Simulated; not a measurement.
# TbPd2Si2, PBE: a self-consistent calculation at fixed positions

Program: an electronic-structure code (development build), plane waves with its own PAW datasets. The cell is strained, with displaced atoms. It was generated, and needn't be a real material.

## Input

Lengths are in Å, energies in eV and positions fractional. Keys for the starting density, mixing and convergence are left out.

```yaml
crystal:
  lattice:
    - [0.123361, 3.908903, -0.031404]
    - [3.962058, 0.123361, 0.078863]
    - [1.946629, 2.054392, -4.861952]
  atoms:
    - { symbol: Tb, position: [0.032258, 0.998128, 0.982714] }
    - { symbol: Pd, position: [0.704206, 0.284686, 0.483722] }
    - { symbol: Pd, position: [0.285169, 0.762542, 0.514561] }
    - { symbol: Si, position: [0.374236, 0.364694, 0.240809] }
    - { symbol: Si, position: [0.611777, 0.604716, 0.790652] }
kpoints:
  mp_grid: { grid: [5, 5, 4], shift: [0.0, 0.0, 0.0] }
magnetization:
  spin_polarized: true
scf:
  occupations: { method: tetrahedron }
hamiltonian:
  pseudopotentials: { kind: paw }
  xc: pbe
basis:
  ecutwfc: 420
```

## Result

- Free energy: -25163.7649 eV per cell, -5032.7530 eV per atom (its zero depends on the PAW datasets)
- Valence electrons: 63
- k-points at the start of the run: 51
- Spin: collinear
- Total spin moment of the cell: about 6.0 μB

Electrons near each atom are the smooth valence density's integral over a sphere (radii in Å: Tb 1.40, Pd 1.40, Si 1.40). The spheres may overlap, only waves up to 11 Å⁻¹ are summed, and the values aren't ionic charges. The spin moments are the program's own, from other spheres that don't overlap.

| Atom | Electrons | Spin moment, μB |
|---|---|---|
| Tb 1 | 16.91 | 5.89 |
| Pd 2 | 17.93 | 0.00 |
| Pd 3 | 17.90 | 0.01 |
| Si 4 | 4.31 | -0.01 |
| Si 5 | 4.09 | -0.01 |

Long-wave Fourier components of the smooth valence density, as its integral over the cell times exp(-iG·r), in electrons:

| h k l | d, Å | Re | Im |
|---|---|---|---|
| 0 0 1 | 4.882 | -14.0 | 1.41 |
| 0 1 0 | 3.717 | 8.89 | 0.19 |
| 1 0 1 | 3.646 | 19.6 | -0.75 |
| 0 1 1 | 3.614 | 9.60 | 1.70 |
| 1 0 0 | 3.602 | 3.67 | -2.98 |
| 1 1 1 | 2.869 | -8.42 | 1.53 |
| 1 -1 0 | 2.694 | -8.01 | -5.98 |
| 0 1 -1 | 2.564 | 14.0 | -1.35 |
| 1 0 2 | 2.522 | 1.78 | -0.33 |
| 1 1 0 | 2.492 | 28.8 | -4.04 |
| 1 0 -1 | 2.478 | 12.8 | -2.82 |
| 0 1 2 | 2.465 | 12.2 | 1.81 |
| 1 1 2 | 2.457 | 27.7 | -1.62 |
| 0 0 2 | 2.441 | 27.2 | 2.48 |

This state isn't known to be the ground state. An open f shell has many self-consistent states, and a run often ends in a higher one.
